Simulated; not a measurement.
# Cs2FeAs6Ba, a composed functional: a self-consistent calculation at fixed positions

Program: an electronic-structure code (development build), plane waves with its own PAW datasets. The cell is a known structure type with other elements put in, at an estimated volume. It was generated, and needn't be a real material.

## Input

Lengths are in Å, energies in eV and positions fractional. Keys for the starting density, mixing and convergence are left out.

```yaml
crystal:
  lattice:
    - [0.0, 4.944424, 4.944424]
    - [4.944424, 0.0, 4.944424]
    - [4.944424, 4.944424, 0.0]
  atoms:
    - { symbol: Cs, position: [0.25, 0.25, 0.25] }
    - { symbol: Cs, position: [0.75, 0.75, 0.75] }
    - { symbol: Fe, position: [0.0, 0.0, 0.0] }
    - { symbol: As, position: [0.7769, 0.2231, 0.2231] }
    - { symbol: As, position: [0.2231, 0.7769, 0.2231] }
    - { symbol: As, position: [0.2231, 0.7769, 0.7769] }
    - { symbol: As, position: [0.7769, 0.2231, 0.7769] }
    - { symbol: As, position: [0.2231, 0.2231, 0.7769] }
    - { symbol: As, position: [0.7769, 0.7769, 0.2231] }
    - { symbol: Ba, position: [0.5, 0.5, 0.5] }
kpoints:
  mp_grid: { grid: [3, 3, 3], shift: [0.0, 0.0, 0.0] }
magnetization:
  spin_polarized: false
scf:
  occupations: { method: fermi_dirac }
  lower_state_search: "off"
hamiltonian:
  pseudopotentials: { kind: paw }
  xc:
    exchange: { pbe: { weight: 1.0, kappa: 1.166, mu: 0.1179 } }
    correlation: lyp
basis:
  ecutwfc: 420
```

## Result

- Free energy: -50245.5050 eV per cell, -5024.5505 eV per atom (its zero depends on the PAW datasets)
- Energy extrapolated to zero smearing: -50245.3063 eV per cell
- Valence electrons: 134
- k-points at the start of the run: 4
- Spin: not polarised

Electrons near each atom are the smooth valence density's integral over a sphere (radii in Å: Cs 1.40, Fe 1.40, As 1.40, Ba 1.40). The spheres may overlap, only waves up to 11 Å⁻¹ are summed, and the values aren't ionic charges.

| Atom | Electrons |
|---|---|
| Cs 1 | 6.73 |
| Cs 2 | 6.73 |
| Fe 3 | 17.08 |
| As 4 | 14.10 |
| As 5 | 14.10 |
| As 6 | 14.10 |
| As 7 | 14.10 |
| As 8 | 14.10 |
| As 9 | 14.10 |
| Ba 10 | 7.80 |

Long-wave Fourier components of the smooth valence density, as its integral over the cell times exp(-iG·r), in electrons:

| h k l | d, Å | Re | Im |
|---|---|---|---|
| 0 0 1 | 5.709 | 20.5 | 0.00 |
| 0 1 0 | 5.709 | 20.5 | 0.00 |
| 1 0 0 | 5.709 | 20.5 | 0.00 |
| 1 1 1 | 5.709 | 20.5 | 0.00 |
| 0 1 1 | 4.944 | 35.8 | 0.00 |
| 1 0 1 | 4.944 | 35.8 | 0.00 |
| 1 1 0 | 4.944 | 35.8 | 0.00 |
| 0 1 -1 | 3.496 | 5.16 | 0.00 |
| 1 0 -1 | 3.496 | 5.16 | 0.00 |
| 1 1 2 | 3.496 | 5.16 | 0.00 |
| 1 2 1 | 3.496 | 5.16 | 0.00 |
| 1 -1 0 | 3.496 | 5.16 | 0.00 |
| 2 1 1 | 3.496 | 5.16 | 0.00 |
| 0 1 2 | 2.982 | 5.15 | 0.00 |

This state isn't known to be the ground state.
